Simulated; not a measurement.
# La2O2F2, PBEsol: a self-consistent calculation at fixed positions

Program: an electronic-structure code (development build), plane waves with its own PAW datasets. The cell is strained, with displaced atoms. It was generated, and needn't be a real material.

## Input

Lengths are in Å, energies in eV and positions fractional. Keys for the starting density, mixing and convergence are left out.

```yaml
crystal:
  lattice:
    - [4.175137, -0.083319, 0.045673]
    - [-2.159725, 3.334956, -0.053609]
    - [-2.03566, 1.080327, 6.934762]
  atoms:
    - { symbol: La, position: [0.238032, 0.694166, 0.737953] }
    - { symbol: La, position: [0.728031, 0.18457, 0.290095] }
    - { symbol: O, position: [0.460419, 0.724753, 0.113956] }
    - { symbol: O, position: [0.646133, 0.387113, 0.880084] }
    - { symbol: F, position: [0.083178, 0.800918, 0.350159] }
    - { symbol: F, position: [0.890479, 0.110668, 0.64465] }
kpoints:
  mp_grid: { grid: [5, 6, 3], shift: [0.0, 0.0, 0.0] }
magnetization:
  spin_polarized: false
scf:
  occupations: { method: tetrahedron }
  lower_state_search: "off"
hamiltonian:
  pseudopotentials: { kind: paw }
  xc: pbesol
basis:
  ecutwfc: 420
```

## Result

- Free energy: -15053.1032 eV per cell, -2508.8505 eV per atom (its zero depends on the PAW datasets)
- Valence electrons: 48
- k-points at the start of the run: 46
- Spin: not polarised

Electrons near each atom are the smooth valence density's integral over a sphere (radii in Å: La 1.40, O 0.95, F 0.96). The spheres may overlap, only waves up to 11 Å⁻¹ are summed, and the values aren't ionic charges.

| Atom | Electrons |
|---|---|
| La 1 | 8.32 |
| La 2 | 8.50 |
| O 3 | 5.60 |
| O 4 | 5.55 |
| F 5 | 6.79 |
| F 6 | 6.79 |

Long-wave Fourier components of the smooth valence density, as its integral over the cell times exp(-iG·r), in electrons:

| h k l | d, Å | Re | Im |
|---|---|---|---|
| 0 0 1 | 6.966 | -2.08 | 0.28 |
| 1 -1 -1 | 3.523 | 3.66 | -2.34 |
| 0 0 2 | 3.483 | -11.8 | 1.64 |
| 1 -1 0 | 3.426 | -10.4 | 2.70 |
| 1 0 0 | 3.417 | 1.44 | 3.53 |
| 1 0 -1 | 3.275 | -11.7 | -1.00 |
| 0 1 0 | 3.259 | 2.02 | 3.51 |
| 0 1 1 | 3.123 | -2.82 | -2.14 |
| 1 -1 -2 | 2.922 | -11.8 | 1.82 |
| 1 0 1 | 2.896 | -10.9 | 1.84 |
| 0 1 -1 | 2.806 | -11.5 | 3.52 |
| 1 -1 1 | 2.762 | -1.55 | 1.23 |
| 1 0 -2 | 2.654 | -1.80 | -1.15 |
| 0 1 2 | 2.564 | -0.85 | -4.55 |

This state isn't known to be the ground state.
